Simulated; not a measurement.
# K4Ag4O4, r2SCAN: a self-consistent calculation at fixed positions

Program: an electronic-structure code (development build), plane waves with its own PAW datasets. The cell is a known structure type with other elements put in, at an estimated volume. It was generated, and needn't be a real material.

## Input

Lengths are in Å, energies in eV and positions fractional. Keys for the starting density, mixing and convergence are left out.

```yaml
crystal:
  lattice:
    - [0.0, 0.0, 5.742284]
    - [4.900923, -4.900923, 2.871142]
    - [4.900923, 4.900923, -2.871142]
  atoms:
    - { symbol: K, position: [0.25, 0.184, 0.184] }
    - { symbol: K, position: [0.566, 0.184, 0.816] }
    - { symbol: K, position: [0.25, 0.816, 0.816] }
    - { symbol: K, position: [0.934, 0.816, 0.184] }
    - { symbol: Ag, position: [0.897, 0.203, 0.497] }
    - { symbol: Ag, position: [0.9, 0.497, 0.797] }
    - { symbol: Ag, position: [0.603, 0.797, 0.503] }
    - { symbol: Ag, position: [0.6, 0.503, 0.203] }
    - { symbol: O, position: [0.75, 0.18, 0.18] }
    - { symbol: O, position: [0.07, 0.18, 0.82] }
    - { symbol: O, position: [0.75, 0.82, 0.82] }
    - { symbol: O, position: [0.43, 0.82, 0.18] }
kpoints:
  mp_grid: { grid: [4, 3, 3], shift: [0.0, 0.5, 0.5] }
magnetization:
  spin_polarized: false
scf:
  occupations: { method: methfessel_paxton, width: 0.052 }
  lower_state_search: "off"
hamiltonian:
  pseudopotentials: { kind: paw }
  xc: r2scan
basis:
  ecutwfc: 500
```

## Result

- Free energy: -38858.8872 eV per cell, -3238.2406 eV per atom (its zero depends on the PAW datasets)
- Energy extrapolated to zero smearing: -38858.8872 eV per cell
- Valence electrons: 136
- k-points at the start of the run: 19
- Spin: not polarised

Electrons near each atom are the smooth valence density's integral over a sphere (radii in Å: K 1.40, Ag 1.40, O 0.95). The spheres may overlap, only waves up to 11 Å⁻¹ are summed, and the values aren't ionic charges.

| Atom | Electrons |
|---|---|
| K 1 | 7.89 |
| K 2 | 7.89 |
| K 3 | 7.89 |
| K 4 | 7.89 |
| Ag 5 | 18.00 |
| Ag 6 | 18.00 |
| Ag 7 | 18.00 |
| Ag 8 | 18.00 |
| O 9 | 5.53 |
| O 10 | 5.53 |
| O 11 | 5.53 |
| O 12 | 5.53 |

Long-wave Fourier components of the smooth valence density, as the integral over the cell of the density times exp(-iG·r), in electrons:

| h k l | d, Å | Re | Im |
|---|---|---|---|
| 0 0 1 | 6.931 | -1.98 | 0.00 |
| 0 1 0 | 6.931 | -1.98 | 0.00 |
| 1 0 0 | 4.955 | 0.00 | 36.7 |
| 1 0 -1 | 4.955 | 0.00 | -36.7 |
| 1 1 0 | 4.955 | 0.00 | -36.7 |
| 1 1 -1 | 4.955 | 0.00 | 36.7 |
| 0 1 1 | 4.901 | -10.1 | 0.00 |
| 0 1 -1 | 4.901 | -10.1 | 0.00 |
| 1 0 1 | 3.484 | 0.00 | 7.20 |
| 1 0 -2 | 3.484 | 0.00 | -8.29 |
| 1 1 1 | 3.484 | 0.00 | -8.29 |
| 1 1 -2 | 3.484 | 0.00 | 7.20 |
| 1 2 0 | 3.484 | 0.00 | -7.20 |
| 1 2 -1 | 3.484 | 0.00 | 8.29 |

This state isn't known to be the ground state.
